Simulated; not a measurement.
# F6Gd2Li, a composed functional: a self-consistent calculation at fixed positions

Program: an electronic-structure code (development build), plane waves with its own PAW datasets. The cell is a known structure type with other elements put in, at an estimated volume. It was generated, and needn't be a real material.

## Input

Lengths are in Å, energies in eV and positions fractional. Keys for the starting density, mixing and convergence are left out.

```yaml
crystal:
  lattice:
    - [3.137294, 5.433948, 0.0]
    - [-3.137294, 5.433948, 0.0]
    - [0.0, 0.0, 3.508273]
  atoms:
    - { symbol: F, position: [0.22, 0.78, 0.5] }
    - { symbol: F, position: [0.78, 0.0, 0.5] }
    - { symbol: F, position: [0.0, 0.22, 0.5] }
    - { symbol: Gd, position: [0.3333, 0.3334, 0.5] }
    - { symbol: Gd, position: [0.6667, 0.6666, 0.5] }
    - { symbol: F, position: [0.64, 0.36, 0.0] }
    - { symbol: F, position: [0.36, 0.0, 0.0] }
    - { symbol: F, position: [0.0, 0.64, 0.0] }
    - { symbol: Li, position: [0.0, 0.0, 0.0] }
kpoints:
  mp_grid: { grid: [4, 4, 5], shift: [0.0, 0.0, 0.5] }
magnetization:
  spin_polarized: false
scf:
  occupations: { method: fermi_dirac }
  lower_state_search: standard
hamiltonian:
  pseudopotentials: { kind: paw }
  xc: { exchange: r2scan, correlation: pbe }
basis:
  ecutwfc: 500
```

## Result

- Free energy: -23752.8702 eV per cell, -2639.2078 eV per atom (its zero depends on the PAW datasets)
- Energy extrapolated to zero smearing: -23752.6885 eV per cell
- Valence electrons: 81
- k-points at the start of the run: 42 (the crystal's symmetry wasn't imposed)
- Spin: not polarised

Electrons near each atom are the smooth valence density's integral over a sphere (radii in Å: F 0.96, Gd 1.40, Li 1.40). The spheres may overlap, only waves up to 11 Å⁻¹ are summed, and the values aren't ionic charges.

| Atom | Electrons |
|---|---|
| F 1 | 6.73 |
| F 2 | 6.73 |
| F 3 | 6.73 |
| Gd 4 | 15.59 |
| Gd 5 | 15.59 |
| F 6 | 6.72 |
| F 7 | 6.72 |
| F 8 | 6.72 |
| Li 9 | 2.76 |

Long-wave Fourier components of the smooth valence density, as its integral over the cell times exp(-iG·r), in electrons:

| h k l | d, Å | Re | Im |
|---|---|---|---|
| 1 0 0 | 5.434 | -4.78 | 0.00 |
| 0 1 0 | 5.434 | -4.80 | 0.00 |
| 1 1 0 | 5.434 | -4.78 | 0.00 |
| 0 0 1 | 3.508 | -21.8 | 0.00 |
| 1 -1 0 | 3.137 | 12.1 | -5.09 |
| 2 1 0 | 3.137 | 12.1 | 5.09 |
| 1 2 0 | 3.137 | 12.1 | -5.09 |
| 0 1 1 | 2.947 | 3.22 | 0.00 |
| 0 1 -1 | 2.947 | 3.15 | 0.00 |
| 1 0 1 | 2.947 | 3.21 | 0.00 |
| 1 0 -1 | 2.947 | 3.14 | 0.00 |
| 1 1 1 | 2.947 | 3.14 | 0.00 |
| 1 1 -1 | 2.947 | 3.21 | 0.00 |
| 2 0 0 | 2.717 | -9.17 | 0.00 |

This state isn't known to be the ground state.
